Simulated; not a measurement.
# Ni2Cl4, PBE +U: a self-consistent calculation at fixed positions

Program: an electronic-structure code (development build), plane waves with its own PAW datasets. The cell is a known structure type with other elements put in, at an estimated volume. It was generated, and needn't be a real material.

## Input

Lengths are in Å, energies in eV and positions fractional. Keys for the starting density, mixing and convergence are left out.

```yaml
crystal:
  lattice:
    - [5.5445631, 0.0, 0.0]
    - [0.0, 5.5445631, 0.0]
    - [0.0, 0.0, 3.64472785]
  atoms:
    - { symbol: Ni, position: [0.0, 0.0, 0.0], spin: 2.0 }
    - { symbol: Ni, position: [0.5, 0.5, 0.5], spin: -2.0 }
    - { symbol: Cl, position: [0.304, 0.304, 0.0] }
    - { symbol: Cl, position: [0.696, 0.696, 0.0] }
    - { symbol: Cl, position: [0.804, 0.196, 0.5] }
    - { symbol: Cl, position: [0.196, 0.804, 0.5] }
kpoints:
  mp_grid: { grid: [3, 3, 5], shift: [0.5, 0.5, 0.5] }
magnetization:
  spin_polarized: true
scf:
  occupations: { method: fermi_dirac }
hamiltonian:
  pseudopotentials: { kind: paw }
  xc: pbe
  hubbard:
    projectors: all-electron-ortho-atomic
    sites: [{ species: Ni, l: d, u_eff: 2.23 }]
basis:
  ecutwfc: 420
```

## Result

- Free energy: -15999.7059 eV per cell, -2666.6177 eV per atom (its zero depends on the PAW datasets)
- Energy extrapolated to zero smearing: -15999.7058 eV per cell
- Valence electrons: 64
- k-points at the start of the run: 12
- Spin: collinear
- Total spin moment of the cell: about 0.0 μB

Electrons near each atom are the smooth valence density's integral over a sphere (radii in Å: Ni 1.38, Cl 1.28). The spheres may overlap, only waves up to 11 Å⁻¹ are summed, and the values aren't ionic charges. The spin moments are the program's own, from other spheres that don't overlap.

| Atom | Electrons | Spin moment, μB |
|---|---|---|
| Ni 1 | 17.39 | 1.49 |
| Ni 2 | 17.39 | -1.49 |
| Cl 3 | 6.28 | -0.05 |
| Cl 4 | 6.28 | -0.05 |
| Cl 5 | 6.28 | 0.05 |
| Cl 6 | 6.28 | 0.05 |

Long-wave Fourier components of the smooth valence density, as its integral over the cell times exp(-iG·r), in electrons:

| h k l | d, Å | Re | Im |
|---|---|---|---|
| 1 1 0 | 3.921 | 31.7 | 0.00 |
| 1 -1 0 | 3.921 | 31.7 | 0.00 |
| 0 1 1 | 3.046 | 22.3 | 0.00 |
| 0 1 -1 | 3.046 | 22.3 | 0.00 |
| 1 0 1 | 3.046 | 22.3 | 0.00 |
| 1 0 -1 | 3.046 | 22.3 | 0.00 |
| 0 2 0 | 2.772 | 16.4 | 0.00 |
| 2 0 0 | 2.772 | 16.4 | 0.00 |
| 1 1 1 | 2.669 | -10.3 | 0.00 |
| 1 1 -1 | 2.669 | -10.3 | 0.00 |
| 1 -1 1 | 2.669 | 10.3 | 0.00 |
| 1 -1 -1 | 2.669 | 10.3 | 0.00 |
| 1 2 0 | 2.480 | 6.00 | 0.00 |
| 1 -2 0 | 2.480 | -6.00 | 0.00 |

This state isn't known to be the ground state.
